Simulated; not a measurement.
# Te4CdAl2, a composed functional: a self-consistent calculation at fixed positions

Program: an electronic-structure code (development build), plane waves with its own PAW datasets. The cell is strained, with displaced atoms. It was generated, and needn't be a real material.

## Input

Lengths are in Å, energies in eV and positions fractional. Keys for the starting density, mixing and convergence are left out.

```yaml
crystal:
  lattice:
    - [-0.049622, 5.959673, 0.052523]
    - [5.99069, -0.049622, 0.055769]
    - [2.913892, 2.901681, -6.051876]
  atoms:
    - { symbol: Te, position: [0.389167, 0.352241, 0.744791] }
    - { symbol: Te, position: [0.625453, 0.087102, 0.261857] }
    - { symbol: Te, position: [0.883708, 0.892978, 0.75517] }
    - { symbol: Te, position: [0.1156, 0.622706, 0.261761] }
    - { symbol: Cd, position: [0.001808, 0.983368, 0.013144] }
    - { symbol: Al, position: [0.699434, 0.264067, 0.49815] }
    - { symbol: Al, position: [0.506044, 0.518596, 0.998485] }
kpoints:
  mp_grid: { grid: [4, 4, 3], shift: [0.0, 0.5, 0.5] }
magnetization:
  spin_polarized: false
scf:
  occupations: { method: fermi_dirac }
  lower_state_search: "off"
hamiltonian:
  pseudopotentials: { kind: paw }
  xc: { exchange: pbe, correlation: lyp }
basis:
  ecutwfc: 420
```

## Result

- Free energy: -37232.2897 eV per cell, -5318.8985 eV per atom (its zero depends on the PAW datasets)
- Energy extrapolated to zero smearing: -37232.2896 eV per cell
- Valence electrons: 90
- k-points at the start of the run: 24
- Spin: not polarised

Electrons near each atom are the smooth valence density's integral over a sphere (radii in Å: Te 1.40, Cd 1.40, Al 1.40). The spheres may overlap, only waves up to 11 Å⁻¹ are summed, and the values aren't ionic charges.

| Atom | Electrons |
|---|---|
| Te 1 | 14.41 |
| Te 2 | 14.28 |
| Te 3 | 14.29 |
| Te 4 | 14.28 |
| Cd 5 | 19.18 |
| Al 6 | 2.35 |
| Al 7 | 1.95 |

Long-wave Fourier components of the smooth valence density, as the integral over the cell of the density times exp(-iG·r), in electrons:

| h k l | d, Å | Re | Im |
|---|---|---|---|
| 0 0 1 | 6.104 | 15.7 | -1.38 |
| 0 1 0 | 5.418 | 19.7 | 0.32 |
| 1 0 0 | 5.393 | 15.4 | 2.40 |
| 0 1 1 | 5.338 | 20.9 | 3.26 |
| 1 0 1 | 5.318 | 16.9 | -3.45 |
| 1 -1 0 | 4.260 | 15.9 | -2.00 |
| 1 1 1 | 4.189 | 15.9 | 2.91 |
| 1 1 0 | 3.496 | 14.2 | 43.7 |
| 1 -1 1 | 3.495 | 21.5 | 39.4 |
| 1 -1 -1 | 3.492 | 13.9 | -42.1 |
| 1 1 2 | 3.413 | 15.0 | -42.5 |
| 0 1 -1 | 3.396 | 10.3 | 3.35 |
| 1 0 -1 | 3.389 | 14.3 | 1.62 |
| 0 1 2 | 3.337 | 9.15 | -0.11 |

This state isn't known to be the ground state.
